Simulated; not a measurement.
# CuO2Ca2Br2, r2SCAN: a self-consistent calculation at fixed positions

Program: an electronic-structure code (development build), plane waves with its own PAW datasets. The cell is strained, with displaced atoms. It was generated, and needn't be a real material.

## Input

Lengths are in Å, energies in eV and positions fractional. Keys for the starting density, mixing and convergence are left out.

```yaml
crystal:
  lattice:
    - [0.10131, 3.976851, 0.065974]
    - [3.813882, 0.10131, -0.058527]
    - [2.087971, 1.892116, -8.917377]
  atoms:
    - { symbol: Cu, position: [0.010185, 0.01629, 0.99052] }
    - { symbol: O, position: [0.492076, 0.015313, 0.994053] }
    - { symbol: O, position: [0.999427, 0.502943, 0.001988] }
    - { symbol: Ca, position: [0.410746, 0.416708, 0.189046] }
    - { symbol: Ca, position: [0.582601, 0.587688, 0.821875] }
    - { symbol: Br, position: [0.18299, 0.156057, 0.669787] }
    - { symbol: Br, position: [0.826542, 0.838768, 0.336139] }
kpoints:
  mp_grid: { grid: [5, 5, 2], shift: [0.0, 0.0, 0.5] }
magnetization:
  spin_polarized: true
scf:
  occupations: { method: gaussian, width: 0.1579 }
hamiltonian:
  pseudopotentials: { kind: paw }
  xc: r2scan
basis:
  ecutwfc: 500
```

## Result

- Free energy: -17007.0342 eV per cell, -2429.5763 eV per atom (its zero depends on the PAW datasets)
- Energy extrapolated to zero smearing: -17007.0309 eV per cell
- Valence electrons: 65
- k-points at the start of the run: 25
- Spin: collinear, with every site's spin moment under 0.01 μB

Electrons near each atom are the smooth valence density's integral over a sphere (radii in Å: Cu 1.40, O 0.95, Ca 1.40, Br 1.40). The spheres may overlap, only waves up to 11 Å⁻¹ are summed, and the values aren't ionic charges.

| Atom | Electrons |
|---|---|
| Cu 1 | 19.19 |
| O 2 | 5.70 |
| O 3 | 5.71 |
| Ca 4 | 8.37 |
| Ca 5 | 8.45 |
| Br 6 | 6.15 |
| Br 7 | 6.16 |

Long-wave Fourier components of the smooth valence density, as its integral over the cell times exp(-iG·r), in electrons:

| h k l | d, Å | Re | Im |
|---|---|---|---|
| 0 0 1 | 8.914 | 31.0 | 1.12 |
| 0 0 2 | 4.457 | 12.8 | 3.08 |
| 1 0 0 | 3.905 | 8.06 | -1.60 |
| 1 0 1 | 3.848 | 9.70 | -0.67 |
| 0 1 1 | 3.749 | 8.71 | -0.31 |
| 0 1 0 | 3.701 | 8.72 | -1.77 |
| 1 0 -1 | 3.355 | 9.41 | -1.66 |
| 0 1 2 | 3.253 | 10.6 | 0.29 |
| 1 0 2 | 3.251 | 10.6 | 0.45 |
| 0 1 -1 | 3.162 | 9.52 | -3.18 |
| 0 0 3 | 2.971 | 18.2 | 3.68 |
| 1 1 1 | 2.824 | 21.0 | -1.80 |
| 1 0 -2 | 2.699 | 25.8 | -1.37 |
| 1 1 0 | 2.693 | 7.69 | -1.97 |

This state isn't known to be the ground state.
